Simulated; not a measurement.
# CoFe, revPBE with spin-orbit coupling: a self-consistent calculation at fixed positions

Program: an electronic-structure code (development build), plane waves with its own PAW datasets. The cell is a known structure type with other elements put in, at an estimated volume, with no exact symmetry. It was generated, and needn't be a real material.

## Input

Lengths are in Å, energies in eV and positions fractional. Keys for the starting density, mixing and convergence are left out.

```yaml
crystal:
  lattice:
    - [2.53852262, 0.16857721, 0.04456368]
    - [0.02923616, 2.4884548, 0.0505406]
    - [0.00908915, -0.03302181, 3.52558115]
  atoms:
    - { symbol: Co, position: [0.00960611, 0.996654755, 0.997514675], spin: 1.85, spin_axis: [0.0, 0.0, 1.0] }
    - { symbol: Fe, position: [0.489351374, 0.516864514, 0.504002503], spin: 2.47, spin_axis: [0.83083, 0.0, 0.55652] }
kpoints:
  mp_grid: { grid: [7, 7, 5], shift: [0.5, 0.0, 0.0] }
magnetization:
  noncollinear: true
  spin_orbit: true
scf:
  occupations: { method: fermi_dirac }
hamiltonian:
  pseudopotentials: { kind: paw_fr }
  xc: revpbe
basis:
  ecutwfc: 420
```

## Result

The moments were held by a constraint that the input above leaves out: spin_locking {"lock_directions": true}.

- Free energy: -9613.7993 eV per cell, -4806.8997 eV per atom (its zero depends on the PAW datasets)
- Energy extrapolated to zero smearing: -9613.7492 eV per cell
- Valence electrons: 33
- k-points at the start of the run: 245
- Spin: spinor wavefunctions
- Total spin moment of the cell: about (2.0, 0.0, 2.7) μB

Electrons near each atom are the smooth valence density's integral over a sphere (radii in Å: Co 1.39, Fe 1.40). The spheres may overlap, only waves up to 11 Å⁻¹ are summed, and the values aren't ionic charges. The spin moments are the program's own, under a smooth weight round each atom that overlaps its neighbours', so an atom can show some of a neighbour's spin and they needn't add up to the total.

| Atom | Electrons | Spin moment (x, y, z), μB |
|---|---|---|
| Co 1 | 17.07 | 0.03, 0.00, 1.39 |
| Fe 2 | 16.08 | 1.92, 0.00, 1.29 |

Long-wave Fourier components of the smooth valence density, as its integral over the cell times exp(-iG·r), in electrons:

| h k l | d, Å | Re | Im |
|---|---|---|---|
| 0 0 1 | 3.525 | 1.14 | 0.53 |
| 1 0 0 | 2.536 | 1.18 | -1.38 |
| 0 1 0 | 2.481 | 1.24 | 1.31 |
| 1 0 1 | 2.077 | 18.5 | -0.08 |
| 1 0 -1 | 2.041 | 18.1 | 0.05 |
| 0 1 1 | 2.038 | 18.1 | -0.76 |
| 0 1 -1 | 2.020 | 18.0 | -0.63 |
| 1 1 0 | 1.847 | 16.5 | -0.65 |
| 0 0 2 | 1.762 | 15.7 | -0.10 |
| 1 -1 0 | 1.708 | 15.1 | 0.54 |
| 1 1 1 | 1.650 | 1.17 | 0.25 |
| 1 1 -1 | 1.623 | 1.14 | -0.34 |
| 1 -1 1 | 1.541 | 1.20 | -1.39 |
| 1 -1 -1 | 1.534 | 1.23 | -1.90 |
